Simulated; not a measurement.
# TaPd3, PBE: a self-consistent calculation at fixed positions

Program: an electronic-structure code (development build), plane waves with its own PAW datasets. The cell is a known structure type with other elements put in, at an estimated volume. It was generated, and needn't be a real material.

## Input

Lengths are in Å, energies in eV and positions fractional. Keys for the starting density, mixing and convergence are left out.

```yaml
crystal:
  lattice:
    - [0.0, 3.933037, 0.0]
    - [3.933037, 0.0, 0.0]
    - [1.966518, 1.966518, -4.044829]
  atoms:
    - { symbol: Ta, position: [0.0, 0.0, 0.0] }
    - { symbol: Pd, position: [0.75, 0.25, 0.5] }
    - { symbol: Pd, position: [0.25, 0.75, 0.5] }
    - { symbol: Pd, position: [0.5, 0.5, 0.0] }
kpoints:
  mp_grid: { grid: [5, 5, 5], shift: [0.0, 0.0, 0.0] }
magnetization:
  spin_polarized: false
scf:
  occupations: { method: fermi_dirac, width: 0.0108 }
  lower_state_search: "off"
hamiltonian:
  pseudopotentials: { kind: paw }
  xc: pbe
basis:
  ecutwfc: 420
```

## Result

- Free energy: -30852.7365 eV per cell, -7713.1841 eV per atom (its zero depends on the PAW datasets)
- Energy extrapolated to zero smearing: -30852.7358 eV per cell
- Valence electrons: 67
- k-points at the start of the run: 18
- Spin: not polarised

Electrons near each atom are the smooth valence density's integral over a sphere (radii in Å: Ta 1.40, Pd 1.40). The spheres may overlap, only waves up to 11 Å⁻¹ are summed, and the values aren't ionic charges.

| Atom | Electrons |
|---|---|
| Ta 1 | 11.04 |
| Pd 2 | 17.46 |
| Pd 3 | 17.46 |
| Pd 4 | 17.48 |

Long-wave Fourier components of the smooth valence density, as its integral over the cell times exp(-iG·r), in electrons:

| h k l | d, Å | Re | Im |
|---|---|---|---|
| 0 0 1 | 4.045 | -5.45 | 0.00 |
| 0 1 0 | 3.537 | -5.37 | 0.00 |
| 0 1 1 | 3.537 | -5.37 | 0.00 |
| 1 0 0 | 3.537 | -5.37 | 0.00 |
| 1 0 1 | 3.537 | -5.37 | 0.00 |
| 1 1 1 | 2.781 | -5.01 | 0.00 |
| 1 -1 0 | 2.781 | -5.01 | 0.00 |
| 1 1 0 | 2.292 | 31.0 | 0.00 |
| 1 1 2 | 2.292 | 31.0 | 0.00 |
| 1 -1 1 | 2.292 | 31.0 | 0.00 |
| 1 -1 -1 | 2.292 | 31.0 | 0.00 |
| 0 1 2 | 2.224 | -4.39 | 0.00 |
| 0 1 -1 | 2.224 | -4.39 | 0.00 |
| 1 0 2 | 2.224 | -4.39 | 0.00 |

This state isn't known to be the ground state.
